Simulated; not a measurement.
# BaSi6, a composed functional: a self-consistent calculation at fixed positions

Program: an electronic-structure code (development build), plane waves with its own PAW datasets. The cell is a known structure type with other elements put in, then strained and with its atoms displaced. It was generated, and needn't be a real material.

## Input

Lengths are in Å, energies in eV and positions fractional. Keys for the starting density, mixing and convergence are left out.

```yaml
crystal:
  lattice:
    - [5.035833, 0.017717, -0.019042]
    - [0.017717, 5.24347, 0.047021]
    - [-0.019042, 0.047021, 5.039327]
  atoms:
    - { symbol: Ba, position: [0.977303, 0.963024, 0.006327] }
    - { symbol: Si, position: [0.227298, 0.503116, 0.507695] }
    - { symbol: Si, position: [0.512775, 0.1764, 0.537796] }
    - { symbol: Si, position: [0.792475, 0.520133, 0.473908] }
    - { symbol: Si, position: [0.478247, 0.793424, 0.489876] }
    - { symbol: Si, position: [0.508844, 0.51694, 0.178243] }
    - { symbol: Si, position: [0.475634, 0.510329, 0.830045] }
kpoints:
  mp_grid: { grid: [2, 2, 2], shift: [0, 0, 0] }
magnetization:
  spin_polarized: false
scf:
  occupations: { method: cold, width: 0.242 }
hamiltonian:
  pseudopotentials: { kind: paw }
  xc:
    exchange: pbe
    correlation: pbe
    exx: { coeff: 0.488, omega: 0.215 }
basis:
  ecutwfc: 420
```

## Result

The hybrid ran on the mesh above. Its free energy and density were then corrected to a 4×4×4 mesh, by adding the change that a PBE run showed between the two meshes.

- Free energy: -9768.3214 eV per cell, -1395.4745 eV per atom (its zero depends on the PAW datasets)
- Valence electrons: 34
- k-points at the start of the run: 8
- Spin: not polarised

Electrons near each atom are the smooth valence density's integral over a sphere (radii in Å: Ba 1.40, Si 1.40). The spheres may overlap, only waves up to 11 Å⁻¹ are summed, and the values aren't ionic charges.

| Atom | Electrons |
|---|---|
| Ba 1 | 7.33 |
| Si 2 | 4.63 |
| Si 3 | 4.08 |
| Si 4 | 4.29 |
| Si 5 | 4.72 |
| Si 6 | 4.78 |
| Si 7 | 4.67 |

Long-wave Fourier components of the smooth valence density, as its integral over the cell times exp(-iG·r), in electrons:

| h k l | d, Å | Re | Im |
|---|---|---|---|
| 0 1 0 | 5.243 | -2.26 | 2.62 |
| 0 0 1 | 5.039 | -1.41 | -0.18 |
| 1 0 0 | 5.036 | -3.00 | 0.44 |
| 0 1 1 | 3.667 | 5.64 | 1.00 |
| 1 1 0 | 3.644 | 6.00 | 1.56 |
| 1 -1 0 | 3.619 | 5.87 | 0.21 |
| 0 1 -1 | 3.600 | 4.27 | 0.54 |
| 1 0 -1 | 3.575 | 4.79 | 1.19 |
| 1 0 1 | 3.548 | 6.03 | 0.27 |
| 1 -1 -1 | 2.965 | 5.60 | 0.00 |
| 1 1 1 | 2.963 | 4.19 | 1.05 |
| 1 1 -1 | 2.943 | 5.63 | 1.32 |
| 1 -1 1 | 2.914 | 5.01 | -0.57 |
| 0 2 0 | 2.621 | 4.20 | 0.42 |

This state isn't known to be the ground state.
